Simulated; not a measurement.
# Ga2CdSe4, a composed functional: a self-consistent calculation at fixed positions

Program: an electronic-structure code (development build), plane waves with its own PAW datasets. The cell is a known structure type with other elements put in, at an estimated volume. It was generated, and needn't be a real material.

## Input

Lengths are in Å, energies in eV and positions fractional. Keys for the starting density, mixing and convergence are left out.

```yaml
crystal:
  lattice:
    - [0.0, 5.837668, 0.0]
    - [5.837668, 0.0, 0.0]
    - [2.918834, 2.918834, -5.273374]
  atoms:
    - { symbol: Ga, position: [0.5, 0.5, 0.0] }
    - { symbol: Ga, position: [0.75, 0.25, 0.5] }
    - { symbol: Cd, position: [0.0, 0.0, 0.0] }
    - { symbol: Se, position: [0.4, 0.41, 0.72] }
    - { symbol: Se, position: [0.59, 0.12, 0.28] }
    - { symbol: Se, position: [0.88, 0.87, 0.72] }
    - { symbol: Se, position: [0.13, 0.6, 0.28] }
kpoints:
  mp_grid: { grid: [2, 2, 2], shift: [0, 0, 0] }
magnetization:
  spin_polarized: false
scf:
  occupations: { method: fermi_dirac }
hamiltonian:
  pseudopotentials: { kind: paw }
  xc:
    exchange: pbe
    correlation: pbe
    exx: { coeff: 0.181, omega: 0.248 }
basis:
  ecutwfc: 420
```

## Result

The hybrid ran on the mesh above. Its free energy and density were then corrected to a 4×4×4 mesh, by adding the change that a PBE run showed between the two meshes.

- Free energy: -37709.0414 eV per cell, -5387.0059 eV per atom (its zero depends on the PAW datasets)
- Valence electrons: 110
- k-points at the start of the run: 4
- Spin: not polarised

Electrons near each atom are the smooth valence density's integral over a sphere (radii in Å: Ga 1.40, Cd 1.40, Se 1.40). The spheres may overlap, only waves up to 11 Å⁻¹ are summed, and the values aren't ionic charges.

| Atom | Electrons |
|---|---|
| Ga 1 | 12.08 |
| Ga 2 | 12.13 |
| Cd 3 | 18.74 |
| Se 4 | 15.11 |
| Se 5 | 15.11 |
| Se 6 | 15.11 |
| Se 7 | 15.11 |

Long-wave Fourier components of the smooth valence density, as its integral over the cell times exp(-iG·r), in electrons:

| h k l | d, Å | Re | Im |
|---|---|---|---|
| 0 0 1 | 5.273 | 6.76 | 0.00 |
| 0 1 0 | 5.107 | 2.66 | -9.73 |
| 0 1 1 | 5.107 | 2.66 | 9.73 |
| 1 0 0 | 5.107 | 2.66 | 9.73 |
| 1 0 1 | 5.107 | 2.66 | -9.73 |
| 1 1 1 | 4.128 | 16.2 | 0.00 |
| 1 -1 0 | 4.128 | 16.2 | 0.00 |
| 1 1 0 | 3.250 | 32.9 | 44.6 |
| 1 1 2 | 3.250 | 32.9 | -44.6 |
| 1 -1 1 | 3.250 | 32.9 | 44.6 |
| 1 -1 -1 | 3.250 | 32.9 | -44.6 |
| 0 1 2 | 3.012 | 8.09 | -9.55 |
| 0 1 -1 | 3.012 | 8.09 | 9.55 |
| 1 0 2 | 3.012 | 8.09 | 9.55 |

This state isn't known to be the ground state.
